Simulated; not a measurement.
# K2MnSe2O6, r2SCAN: a self-consistent calculation at fixed positions

Program: an electronic-structure code (development build), plane waves with its own PAW datasets. The cell is a crystal's, with a point defect. It was generated, and needn't be a real material.

## Input

Lengths are in Å, energies in eV and positions fractional. Keys for the starting density, mixing and convergence are left out.

```yaml
crystal:
  lattice:
    - [2.784661, 4.956846, -0.075774]
    - [-2.849406, 4.994227, 0.040577]
    - [-0.107354, -3.339544, 6.219965]
  atoms:
    - { symbol: K, position: [0.224999, 0.184661, 0.586389] }
    - { symbol: K, position: [0.793257, 0.809042, 0.404517] }
    - { symbol: Mn, position: [0.024077, 0.982135, 0.999095] }
    - { symbol: Se, position: [0.629651, 0.626748, 0.877767] }
    - { symbol: O, position: [0.420647, 0.365551, 0.130039] }
    - { symbol: O, position: [0.754386, 0.266928, 0.737031] }
    - { symbol: O, position: [0.735365, 0.749451, 0.766214] }
    - { symbol: O, position: [0.279997, 0.756934, 0.765879] }
    - { symbol: Se, position: [0.274933, 0.711524, 0.245538] }
    - { symbol: O, position: [0.712711, 0.243462, 0.216129] }
    - { symbol: O, position: [0.221114, 0.264511, 0.224775] }
kpoints:
  mp_grid: { grid: [4, 4, 3], shift: [0.5, 0.0, 0.5] }
magnetization:
  spin_polarized: false
scf:
  occupations: { method: fermi_dirac, width: 0.1043 }
  lower_state_search: "off"
hamiltonian:
  pseudopotentials: { kind: paw }
  xc: r2scan
basis:
  ecutwfc: 500
```

## Result

- Free energy: -21347.5234 eV per cell, -1940.6839 eV per atom (its zero depends on the PAW datasets)
- Energy extrapolated to zero smearing: -21347.4021 eV per cell
- Valence electrons: 101
- k-points at the start of the run: 24
- Spin: not polarised

Electrons near each atom are the smooth valence density's integral over a sphere (radii in Å: K 1.40, Mn 1.40, Se 1.40, O 0.95). The spheres may overlap, only waves up to 11 Å⁻¹ are summed, and the values aren't ionic charges.

| Atom | Electrons |
|---|---|
| K 1 | 7.87 |
| K 2 | 7.89 |
| Mn 3 | 14.16 |
| Se 4 | 16.86 |
| O 5 | 5.86 |
| O 6 | 5.65 |
| O 7 | 5.79 |
| O 8 | 5.81 |
| Se 9 | 15.75 |
| O 10 | 5.73 |
| O 11 | 5.42 |

Long-wave Fourier components of the smooth valence density, as its integral over the cell times exp(-iG·r), in electrons:

| h k l | d, Å | Re | Im |
|---|---|---|---|
| 0 0 1 | 6.204 | 17.8 | -3.04 |
| 1 1 -1 | 4.816 | 1.04 | 2.18 |
| 0 1 0 | 4.803 | 1.27 | 14.9 |
| 1 0 0 | 4.668 | -1.89 | -2.83 |
| 1 0 -1 | 4.388 | 19.9 | 5.32 |
| 1 1 0 | 4.374 | 19.9 | -8.38 |
| 0 1 -1 | 4.298 | 4.56 | 6.09 |
| 0 1 1 | 3.440 | -5.62 | 4.26 |
| 1 1 -2 | 3.411 | -19.2 | 2.39 |
| 1 0 1 | 3.300 | -17.3 | 0.44 |
| 0 0 2 | 3.102 | -17.8 | 3.94 |
| 1 0 -2 | 3.016 | 32.0 | 7.87 |
| 1 1 1 | 2.970 | 34.4 | -12.3 |
| 0 1 -2 | 2.925 | 38.1 | -1.06 |

This state isn't known to be the ground state.
